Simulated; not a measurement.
# Rb4O8Li2V2, a composed functional: a self-consistent calculation at fixed positions

Program: an electronic-structure code (development build), plane waves with its own PAW datasets. The cell is a known structure type with other elements put in, at an estimated volume. It was generated, and needn't be a real material.

## Input

Lengths are in Å, energies in eV and positions fractional. Keys for the starting density, mixing and convergence are left out.

```yaml
crystal:
  lattice:
    - [6.095836, 0.0, 0.0]
    - [3.047918, -6.103824, 0.0]
    - [0.0, 0.0, -8.142759]
  atoms:
    - { symbol: Rb, position: [0.3936, 0.2128, 0.0489] }
    - { symbol: Rb, position: [0.6064, 0.7872, 0.5489] }
    - { symbol: O, position: [0.3626, 0.2748, 0.4132] }
    - { symbol: O, position: [0.6374, 0.7252, 0.9132] }
    - { symbol: O, position: [0.1024, 0.323, 0.7118] }
    - { symbol: O, position: [0.8976, 0.677, 0.2118] }
    - { symbol: O, position: [0.5746, 0.323, 0.7118] }
    - { symbol: O, position: [0.4254, 0.677, 0.2118] }
    - { symbol: Li, position: [0.8011, 0.3978, 0.8191] }
    - { symbol: Li, position: [0.1989, 0.6022, 0.3191] }
    - { symbol: Rb, position: [0.9317, 0.1366, 0.4074] }
    - { symbol: Rb, position: [0.0683, 0.8634, 0.9074] }
    - { symbol: O, position: [0.1617, 0.6766, 0.5609] }
    - { symbol: O, position: [0.8383, 0.3234, 0.0609] }
    - { symbol: V, position: [0.302, 0.396, 0.6059] }
    - { symbol: V, position: [0.698, 0.604, 0.1059] }
kpoints:
  mp_grid: { grid: [4, 3, 3], shift: [0.5, 0.0, 0.0] }
magnetization:
  spin_polarized: false
scf:
  occupations: { method: gaussian, width: 0.0231 }
  lower_state_search: "off"
hamiltonian:
  pseudopotentials: { kind: paw }
  xc: { exchange: { pbe: 0.17, rpw86: 0.83 }, correlation: pbe }
total_charge: 2
basis:
  ecutwfc: 420
```

## Result

- Free energy: -24064.3190 eV per cell, -1504.0199 eV per atom (its zero depends on the PAW datasets)
- Energy extrapolated to zero smearing: -24064.3126 eV per cell
- Valence electrons: 114
- k-points at the start of the run: 12
- Spin: not polarised

Electrons near each atom are the smooth valence density's integral over a sphere (radii in Å: Rb 1.40, O 0.95, Li 1.40, V 1.40). The spheres may overlap, only waves up to 11 Å⁻¹ are summed, and the values aren't ionic charges.

| Atom | Electrons |
|---|---|
| Rb 1 | 7.41 |
| Rb 2 | 7.41 |
| O 3 | 5.58 |
| O 4 | 5.58 |
| O 5 | 5.59 |
| O 6 | 5.59 |
| O 7 | 5.59 |
| O 8 | 5.59 |
| Li 9 | 3.58 |
| Li 10 | 3.58 |
| Rb 11 | 7.41 |
| Rb 12 | 7.41 |
| O 13 | 5.59 |
| O 14 | 5.59 |
| V 15 | 14.42 |
| V 16 | 14.42 |

Long-wave Fourier components of the smooth valence density, as its integral over the cell times exp(-iG·r), in electrons:

| h k l | d, Å | Re | Im |
|---|---|---|---|
| 0 1 0 | 6.104 | -26.1 | 0.00 |
| 1 0 0 | 5.454 | -6.15 | 0.00 |
| 1 1 0 | 5.454 | -6.15 | 0.00 |
| 0 1 1 | 4.884 | 11.1 | 9.83 |
| 0 1 -1 | 4.884 | -11.1 | 9.83 |
| 1 0 1 | 4.531 | 9.19 | 21.4 |
| 1 0 -1 | 4.531 | -9.19 | 21.4 |
| 1 1 1 | 4.531 | -9.19 | -21.4 |
| 1 1 -1 | 4.531 | 9.19 | -21.4 |
| 0 0 2 | 4.071 | 9.40 | -19.2 |
| 0 1 2 | 3.387 | 6.85 | 21.3 |
| 0 1 -2 | 3.387 | 6.85 | -21.3 |
| 1 -1 0 | 3.384 | 18.3 | 0.00 |
| 1 2 0 | 3.384 | 18.3 | 0.00 |

This state isn't known to be the ground state.
